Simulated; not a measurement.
# PrSe, PBE0: a self-consistent calculation at fixed positions

Program: an electronic-structure code (development build), plane waves with its own PAW datasets. The cell is a known structure type with other elements put in, at an estimated volume. It was generated, and needn't be a real material.

## Input

Lengths are in Å, energies in eV and positions fractional. Keys for the starting density, mixing and convergence are left out.

```yaml
crystal:
  lattice:
    - [0.0, 2.928551, 2.928551]
    - [2.928551, 0.0, 2.928551]
    - [2.928551, 2.928551, 0.0]
  atoms:
    - { symbol: Pr, position: [0.5, 0.5, 0.5], spin: 2.0 }
    - { symbol: Se, position: [0.0, 0.0, 0.0] }
kpoints:
  mp_grid: { grid: [5, 5, 5], shift: [0, 0, 0] }
magnetization:
  spin_polarized: true
scf:
  occupations: { method: methfessel_paxton, width: 0.1036 }
hamiltonian:
  pseudopotentials: { kind: paw }
  xc: pbe0
basis:
  ecutwfc: 420
```

## Result

- Free energy: -12411.0309 eV per cell, -6205.5154 eV per atom (its zero depends on the PAW datasets)
- Energy extrapolated to zero smearing: -12411.0309 eV per cell
- Valence electrons: 29
- k-points at the start of the run: 10
- Spin: collinear
- Total spin moment of the cell: about 2.2 μB

Electrons near each atom are the smooth valence density's integral over a sphere (radii in Å: Pr 1.40, Se 1.40). The spheres may overlap, only waves up to 11 Å⁻¹ are summed, and the values aren't ionic charges. The spin moments are the program's own, from other spheres that don't overlap.

| Atom | Electrons | Spin moment, μB |
|---|---|---|
| Pr 1 | 10.46 | 2.06 |
| Se 2 | 15.28 | 0.00 |

Long-wave Fourier components of the smooth valence density, as its integral over the cell times exp(-iG·r), in electrons:

| h k l | d, Å | Re | Im |
|---|---|---|---|
| 0 0 1 | 3.382 | 5.25 | 0.00 |
| 0 1 0 | 3.382 | 5.25 | 0.00 |
| 1 0 0 | 3.382 | 5.24 | 0.00 |
| 1 1 1 | 3.382 | 5.24 | 0.00 |
| 0 1 1 | 2.929 | 16.1 | 0.00 |
| 1 0 1 | 2.929 | 16.1 | 0.00 |
| 1 1 0 | 2.929 | 16.1 | 0.00 |
| 1 2 1 | 2.071 | 10.7 | 0.00 |
| 2 1 1 | 2.071 | 10.8 | 0.00 |
| 0 1 -1 | 2.071 | 10.7 | 0.00 |
| 1 0 -1 | 2.071 | 10.7 | 0.00 |
| 1 1 2 | 2.071 | 10.7 | 0.00 |
| 1 -1 0 | 2.071 | 10.7 | 0.00 |
| 0 1 2 | 1.766 | 5.22 | 0.00 |

This state isn't known to be the ground state. A hybrid can settle in a wrong state on a partly filled d or f shell, so these values are doubtful.
